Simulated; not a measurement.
# Bi2Cr4O8, r2SCAN: a self-consistent calculation at fixed positions

Program: an electronic-structure code (development build), plane waves with its own PAW datasets. The cell is a known structure type with other elements put in, at an estimated volume. It was generated, and needn't be a real material.

## Input

Lengths are in Å, energies in eV and positions fractional. Keys for the starting density, mixing and convergence are left out.

```yaml
crystal:
  lattice:
    - [0.0, 4.445893, 4.445893]
    - [4.445893, 0.0, 4.445893]
    - [4.445893, 4.445893, 0.0]
  atoms:
    - { symbol: Bi, position: [0.0, 0.0, 0.0] }
    - { symbol: Bi, position: [0.25, 0.25, 0.25] }
    - { symbol: Cr, position: [0.625, 0.625, 0.625] }
    - { symbol: Cr, position: [0.125, 0.625, 0.625] }
    - { symbol: Cr, position: [0.625, 0.625, 0.125] }
    - { symbol: Cr, position: [0.625, 0.125, 0.625] }
    - { symbol: O, position: [0.3896, 0.3896, 0.3896] }
    - { symbol: O, position: [0.4188, 0.8604, 0.8604] }
    - { symbol: O, position: [0.3896, 0.3896, 0.8312] }
    - { symbol: O, position: [0.8604, 0.4188, 0.8604] }
    - { symbol: O, position: [0.8312, 0.3896, 0.3896] }
    - { symbol: O, position: [0.8604, 0.8604, 0.8604] }
    - { symbol: O, position: [0.3896, 0.8312, 0.3896] }
    - { symbol: O, position: [0.8604, 0.8604, 0.4188] }
kpoints:
  mp_grid: { grid: [4, 4, 4], shift: [0.0, 0.0, 0.0] }
magnetization:
  spin_polarized: false
scf:
  occupations: { method: fermi_dirac, width: 0.0271 }
  lower_state_search: "off"
hamiltonian:
  pseudopotentials: { kind: paw }
  xc: r2scan
basis:
  ecutwfc: 500
```

## Result

- Free energy: -42895.7371 eV per cell, -3063.9812 eV per atom (its zero depends on the PAW datasets)
- Energy extrapolated to zero smearing: -42895.7116 eV per cell
- Valence electrons: 134
- k-points at the start of the run: 8
- Spin: not polarised

Electrons near each atom are the smooth valence density's integral over a sphere (radii in Å: Bi 1.40, Cr 1.40, O 0.95). The spheres may overlap, only waves up to 11 Å⁻¹ are summed, and the values aren't ionic charges.

| Atom | Electrons |
|---|---|
| Bi 1 | 12.91 |
| Bi 2 | 12.91 |
| Cr 3 | 13.48 |
| Cr 4 | 13.48 |
| Cr 5 | 13.48 |
| Cr 6 | 13.48 |
| O 7 | 5.72 |
| O 8 | 5.72 |
| O 9 | 5.72 |
| O 10 | 5.72 |
| O 11 | 5.72 |
| O 12 | 5.72 |
| O 13 | 5.72 |
| O 14 | 5.72 |

Long-wave Fourier components of the smooth valence density, as its integral over the cell times exp(-iG·r), in electrons:

| h k l | d, Å | Re | Im |
|---|---|---|---|
| 0 0 1 | 5.134 | -9.54 | 9.54 |
| 0 1 0 | 5.134 | -9.54 | 9.54 |
| 1 0 0 | 5.134 | -9.54 | 9.54 |
| 1 1 1 | 5.134 | -9.54 | -9.54 |
| 0 1 -1 | 3.144 | 17.6 | 0.00 |
| 1 0 -1 | 3.144 | 17.6 | 0.00 |
| 1 1 2 | 3.144 | 17.6 | 0.00 |
| 1 2 1 | 3.144 | 17.6 | 0.00 |
| 1 -1 0 | 3.144 | 17.6 | 0.00 |
| 2 1 1 | 3.144 | 17.6 | 0.00 |
| 0 1 2 | 2.681 | 18.1 | 18.1 |
| 0 2 1 | 2.681 | 18.1 | 18.1 |
| 1 0 2 | 2.681 | 18.1 | 18.1 |
| 1 1 -1 | 2.681 | 18.1 | -18.1 |

This state isn't known to be the ground state.
